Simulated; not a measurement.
# Sm2As2Yb, PBE: a self-consistent calculation at fixed positions

Program: an electronic-structure code (development build), plane waves with its own PAW datasets. The cell is a known structure type with other elements put in, then strained and with its atoms displaced. It was generated, and needn't be a real material.

## Input

Lengths are in Å, energies in eV and positions fractional. Keys for the starting density, mixing and convergence are left out.

```yaml
crystal:
  lattice:
    - [2.266249, 3.956614, -0.032001]
    - [-2.266889, 3.956983, -0.020747]
    - [-0.018809, -0.0509, 7.471704]
  atoms:
    - { symbol: Sm, position: [0.332587, 0.330078, 0.64216] }
    - { symbol: Sm, position: [0.679701, 0.668788, 0.375852] }
    - { symbol: As, position: [0.332782, 0.326301, 0.257809] }
    - { symbol: As, position: [0.641397, 0.671707, 0.742055] }
    - { symbol: Yb, position: [0.988227, 0.033979, 0.001859] }
kpoints:
  mp_grid: { grid: [5, 5, 3], shift: [0.0, 0.5, 0.0] }
magnetization:
  spin_polarized: false
scf:
  occupations: { method: fermi_dirac }
  lower_state_search: "off"
hamiltonian:
  pseudopotentials: { kind: paw }
  xc: pbe
basis:
  ecutwfc: 420
```

## Result

- Free energy: -39991.5621 eV per cell, -7998.3124 eV per atom (its zero depends on the PAW datasets)
- Energy extrapolated to zero smearing: -39990.8018 eV per cell
- Valence electrons: 86
- k-points at the start of the run: 38
- Spin: not polarised

Electrons near each atom are the smooth valence density's integral over a sphere (radii in Å: Sm 1.40, As 1.40, Yb 1.40). The spheres may overlap, only waves up to 11 Å⁻¹ are summed, and the values aren't ionic charges.

| Atom | Electrons |
|---|---|
| Sm 1 | 13.94 |
| Sm 2 | 13.93 |
| As 3 | 14.30 |
| As 4 | 14.36 |
| Yb 5 | 21.95 |

Long-wave Fourier components of the smooth valence density, as its integral over the cell times exp(-iG·r), in electrons:

| h k l | d, Å | Re | Im |
|---|---|---|---|
| 0 0 1 | 7.471 | 1.77 | 0.82 |
| 1 1 0 | 3.957 | -4.26 | -3.17 |
| 0 1 0 | 3.934 | -3.11 | -4.09 |
| 1 0 0 | 3.933 | -4.54 | 0.70 |
| 0 0 2 | 3.736 | -6.64 | -0.23 |
| 1 1 -1 | 3.516 | 18.2 | -3.54 |
| 1 0 -1 | 3.496 | 29.7 | 2.96 |
| 0 1 -1 | 3.484 | 31.2 | -3.84 |
| 0 1 1 | 3.477 | 17.4 | -5.14 |
| 1 1 1 | 3.477 | 32.7 | -0.43 |
| 1 0 1 | 3.465 | 19.1 | -2.16 |
| 1 1 -2 | 2.735 | 13.6 | -1.87 |
| 1 0 -2 | 2.724 | 39.1 | 3.31 |
| 0 1 -2 | 2.712 | 36.5 | -1.19 |

This state isn't known to be the ground state.
